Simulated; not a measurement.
# ErS2NaN, a composed functional: a self-consistent calculation at fixed positions

Program: an electronic-structure code (development build), plane waves with its own PAW datasets. The cell is a crystal's, with a point defect. It was generated, and needn't be a real material.

## Input

Lengths are in Å, energies in eV and positions fractional. Keys for the starting density, mixing and convergence are left out.

```yaml
crystal:
  lattice:
    - [3.951037, -0.043011, 0.106186]
    - [-1.809745, 1.13527, 6.736869]
    - [2.012767, -3.579225, 0.090324]
  atoms:
    - { symbol: Er, position: [0.012267, 0.017535, 0.000105], spin: 3.0 }
    - { symbol: S, position: [0.278664, 0.783645, 0.229257] }
    - { symbol: S, position: [0.75291, 0.209318, 0.678012] }
    - { symbol: Na, position: [0.49071, 0.495701, 0.504236] }
    - { symbol: "N", position: [0.929456, 0.59925, 0.918628] }
kpoints:
  mp_grid: { grid: [3, 2, 3], shift: [0, 0, 0] }
magnetization:
  spin_polarized: true
scf:
  occupations: { method: fermi_dirac, width: 0.1358 }
hamiltonian:
  pseudopotentials: { kind: paw }
  xc:
    exchange: pbe
    correlation: pbe
    exx: { coeff: 0.142, omega: 0.207 }
basis:
  ecutwfc: 420
```

## Result

The hybrid ran on the mesh above. Its free energy and density were then corrected to a 5×3×5 mesh, by adding the change that a PBE run showed between the two meshes.

- Free energy: -15763.9137 eV per cell, -3152.7827 eV per atom (its zero depends on the PAW datasets)
- Valence electrons: 48
- k-points at the start of the run: 10
- Spin: collinear
- Total spin moment of the cell: about 1.9 μB

Electrons near each atom are the smooth valence density's integral over a sphere (radii in Å: Er 1.40, S 1.32, Na 1.40, N 1.02). The spheres may overlap, only waves up to 11 Å⁻¹ are summed, and the values aren't ionic charges. The spin moments are the program's own, from other spheres that don't overlap.

| Atom | Electrons | Spin moment, μB |
|---|---|---|
| Er 1 | 19.82 | 2.92 |
| S 2 | 5.26 | -0.05 |
| S 3 | 5.44 | 0.00 |
| Na 4 | 8.44 | -0.01 |
| N 5 | 4.35 | -0.76 |

Long-wave Fourier components of the smooth valence density, as its integral over the cell times exp(-iG·r), in electrons:

| h k l | d, Å | Re | Im |
|---|---|---|---|
| 0 1 0 | 6.794 | 9.95 | 0.37 |
| 0 0 1 | 3.516 | 10.8 | 1.76 |
| 1 -1 1 | 3.400 | 8.50 | -3.28 |
| 0 2 0 | 3.397 | 17.6 | -6.75 |
| 1 0 0 | 3.394 | 11.2 | 0.13 |
| 1 0 1 | 3.353 | 18.3 | 0.84 |
| 0 1 -1 | 3.337 | 14.7 | 3.56 |
| 1 -1 0 | 3.209 | 14.3 | -1.68 |
| 0 1 1 | 2.945 | 21.9 | 0.33 |
| 1 1 0 | 2.889 | 21.9 | -1.82 |
| 1 -2 1 | 2.802 | 22.7 | 4.96 |
| 1 1 1 | 2.724 | 1.70 | -4.45 |
| 0 2 -1 | 2.654 | 4.87 | -5.60 |
| 1 -2 0 | 2.575 | 4.71 | 4.84 |

This state isn't known to be the ground state. An open f shell has many self-consistent states, and a run often ends in a higher one.
